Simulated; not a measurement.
# Pd5La2, r2SCAN: a self-consistent calculation at fixed positions

Program: an electronic-structure code (development build), plane waves with its own PAW datasets. The cell is a crystal's, with a point defect. It was generated, and needn't be a real material.

## Input

Lengths are in Å, energies in eV and positions fractional. Keys for the starting density, mixing and convergence are left out.

```yaml
crystal:
  lattice:
    - [9.084606, -0.309347, 0.076929]
    - [-0.154673, 4.352734, -0.127582]
    - [0.038465, -0.127582, 4.23158]
  atoms:
    - { symbol: Pd, position: [0.488709, 0.486813, 0.474978] }
    - { symbol: Pd, position: [0.247684, 0.997748, 0.512118] }
    - { symbol: Pd, position: [0.738349, 0.981025, 0.498623] }
    - { symbol: Pd, position: [0.241027, 0.503708, 0.003563] }
    - { symbol: Pd, position: [0.751228, 0.497605, 0.99932] }
    - { symbol: La, position: [0.985324, 0.961811, 0.019211] }
    - { symbol: La, position: [0.503618, 0.999224, 0.976211] }
kpoints:
  mp_grid: { grid: [2, 4, 4], shift: [0.0, 0.5, 0.0] }
magnetization:
  spin_polarized: false
scf:
  occupations: { method: gaussian, width: 0.0369 }
  lower_state_search: "off"
hamiltonian:
  pseudopotentials: { kind: paw }
  xc: r2scan
basis:
  ecutwfc: 500
```

## Result

- Free energy: -47462.1588 eV per cell, -6780.3084 eV per atom (its zero depends on the PAW datasets)
- Energy extrapolated to zero smearing: -47462.1588 eV per cell
- Valence electrons: 112
- k-points at the start of the run: 16
- Spin: not polarised

Electrons near each atom are the smooth valence density's integral over a sphere (radii in Å: Pd 1.40, La 1.40). The spheres may overlap, only waves up to 11 Å⁻¹ are summed, and the values aren't ionic charges.

| Atom | Electrons |
|---|---|
| Pd 1 | 17.21 |
| Pd 2 | 17.16 |
| Pd 3 | 17.22 |
| Pd 4 | 17.14 |
| Pd 5 | 17.20 |
| La 6 | 8.14 |
| La 7 | 8.24 |

Long-wave Fourier components of the smooth valence density, as its integral over the cell times exp(-iG·r), in electrons:

| h k l | d, Å | Re | Im |
|---|---|---|---|
| 1 0 0 | 9.067 | -17.0 | -0.14 |
| 2 0 0 | 4.534 | -31.2 | -1.02 |
| 0 1 0 | 4.339 | -2.07 | 2.40 |
| 0 0 1 | 4.226 | -1.86 | -1.35 |
| 1 -1 0 | 4.023 | 13.1 | -0.92 |
| 1 0 1 | 3.852 | 15.9 | 2.27 |
| 1 1 0 | 3.813 | 10.5 | 3.74 |
| 1 0 -1 | 3.809 | 14.4 | 0.95 |
| 2 -1 0 | 3.248 | -3.51 | -0.40 |
| 0 1 -1 | 3.120 | -27.8 | -2.51 |
| 2 0 1 | 3.114 | -3.17 | -2.48 |
| 2 0 -1 | 3.069 | -3.98 | 2.16 |
| 2 1 0 | 3.032 | -3.45 | -3.73 |
| 3 0 0 | 3.022 | -12.1 | -1.01 |

This state isn't known to be the ground state.
